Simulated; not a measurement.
# SbNi, a composed functional: a self-consistent calculation at fixed positions

Program: an electronic-structure code (development build), plane waves with its own PAW datasets. The system is an isolated atom, molecule or cluster in a periodic box.

## Input

Lengths are in Å, energies in eV and positions fractional. Keys for the starting density, mixing and convergence are left out.

```yaml
crystal:
  lattice:
    - [14.783398, 0.0, 0.0]
    - [0.0, 14.783398, 0.0]
    - [0.0, 0.0, 14.783398]
  atoms:
    - { symbol: Sb, position: [0.5, 0.5, 0.330891385], spin: 3.0 }
    - { symbol: Ni, position: [0.5, 0.5, 0.669108615], spin: -2.0 }
kpoints:
  mp_grid: { grid: [1, 1, 1], shift: [0.0, 0.0, 0.0] }
magnetization:
  spin_polarized: true
scf:
  occupations: { method: fermi_dirac }
hamiltonian:
  pseudopotentials: { kind: paw }
  xc: { exchange: { rpw86: 0.77, pbe: 0.23 }, correlation: lda }
basis:
  ecutwfc: 420
```

## Result

- Free energy: -12467.5672 eV per cell, -6233.7836 eV per atom (its zero depends on the PAW datasets)
- Energy extrapolated to zero smearing: -12467.4634 eV per cell
- Valence electrons: 33
- k-points at the start of the run: 1
- Spin: collinear
- Total spin moment of the cell: about 1.0 μB

Electrons near each atom are the smooth valence density's integral over a sphere (radii in Å: Sb 1.40, Ni 1.38). The spheres may overlap, only waves up to 11 Å⁻¹ are summed, and the values aren't ionic charges. The spin moments are the program's own, from other spheres that don't overlap.

| Atom | Electrons | Spin moment, μB |
|---|---|---|
| Sb 1 | 12.80 | 2.57 |
| Ni 2 | 16.76 | -1.84 |

Long-wave Fourier components of the smooth valence density, as its integral over the cell times exp(-iG·r), in electrons:

| h k l | d, Å | Re | Im |
|---|---|---|---|
| 0 0 1 | 14.783 | -15.7 | 2.78 |
| 0 1 0 | 14.783 | -32.3 | 0.00 |
| 1 0 0 | 14.783 | -32.3 | 0.00 |
| 0 1 1 | 10.453 | 15.4 | -2.90 |
| 0 1 -1 | 10.453 | 15.4 | 2.90 |
| 1 0 1 | 10.453 | 15.4 | -2.90 |
| 1 0 -1 | 10.453 | 15.4 | 2.90 |
| 1 1 0 | 10.453 | 31.6 | 0.00 |
| 1 -1 0 | 10.453 | 31.6 | 0.00 |
| 1 1 1 | 8.535 | -15.1 | 3.02 |
| 1 1 -1 | 8.535 | -15.1 | -3.02 |
| 1 -1 1 | 8.535 | -15.1 | 3.02 |
| 1 -1 -1 | 8.535 | -15.1 | -3.02 |
| 0 0 2 | 7.392 | -16.0 | -3.04 |

This state isn't known to be the ground state.
